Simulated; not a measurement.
# PbS, PBE: a self-consistent calculation at fixed positions

Program: an electronic-structure code (development build), plane waves with its own PAW datasets. The cell is a known structure type with other elements put in, then strained and with its atoms displaced. It was generated, and needn't be a real material.

## Input

Lengths are in Å, energies in eV and positions fractional. Keys for the starting density, mixing and convergence are left out.

```yaml
crystal:
  lattice:
    - [0.005364, 2.942154, 2.946956]
    - [2.95143, -0.000635, 2.952955]
    - [2.966573, 2.963295, -0.015778]
  atoms:
    - { symbol: Pb, position: [0.026831, 0.975541, 0.016815] }
    - { symbol: S, position: [0.462007, 0.547396, 0.468286] }
kpoints:
  mp_grid: { grid: [5, 5, 5], shift: [0.5, 0.0, 0.5] }
magnetization:
  spin_polarized: false
scf:
  occupations: { method: fermi_dirac }
  lower_state_search: "off"
hamiltonian:
  pseudopotentials: { kind: paw }
  xc: pbe
basis:
  ecutwfc: 420
```

## Result

- Free energy: -12809.4591 eV per cell, -6404.7296 eV per atom (its zero depends on the PAW datasets)
- Energy extrapolated to zero smearing: -12809.4591 eV per cell
- Valence electrons: 20
- k-points at the start of the run: 63
- Spin: not polarised

Electrons near each atom are the smooth valence density's integral over a sphere (radii in Å: Pb 1.40, S 1.32). The spheres may overlap, only waves up to 11 Å⁻¹ are summed, and the values aren't ionic charges.

| Atom | Electrons |
|---|---|
| Pb 1 | 11.91 |
| S 2 | 5.29 |

Long-wave Fourier components of the smooth valence density, as its integral over the cell times exp(-iG·r), in electrons:

| h k l | d, Å | Re | Im |
|---|---|---|---|
| 0 0 1 | 3.433 | 5.20 | -1.52 |
| 0 1 0 | 3.410 | 5.22 | 2.21 |
| 1 1 1 | 3.409 | 5.14 | -1.45 |
| 1 0 0 | 3.400 | 5.14 | -2.15 |
| 1 1 0 | 2.958 | 9.96 | -0.27 |
| 0 1 1 | 2.956 | 9.93 | 0.09 |
| 1 0 1 | 2.953 | 9.42 | -0.81 |
| 0 1 -1 | 2.098 | 5.34 | 0.71 |
| 1 1 2 | 2.096 | 5.43 | -0.70 |
| 1 0 -1 | 2.094 | 5.60 | -0.25 |
| 1 2 1 | 2.087 | 5.56 | 0.00 |
| 2 1 1 | 2.082 | 5.27 | -0.94 |
| 1 -1 0 | 2.082 | 5.15 | -0.95 |
| 1 1 -1 | 1.790 | 3.10 | 0.43 |

This state isn't known to be the ground state.
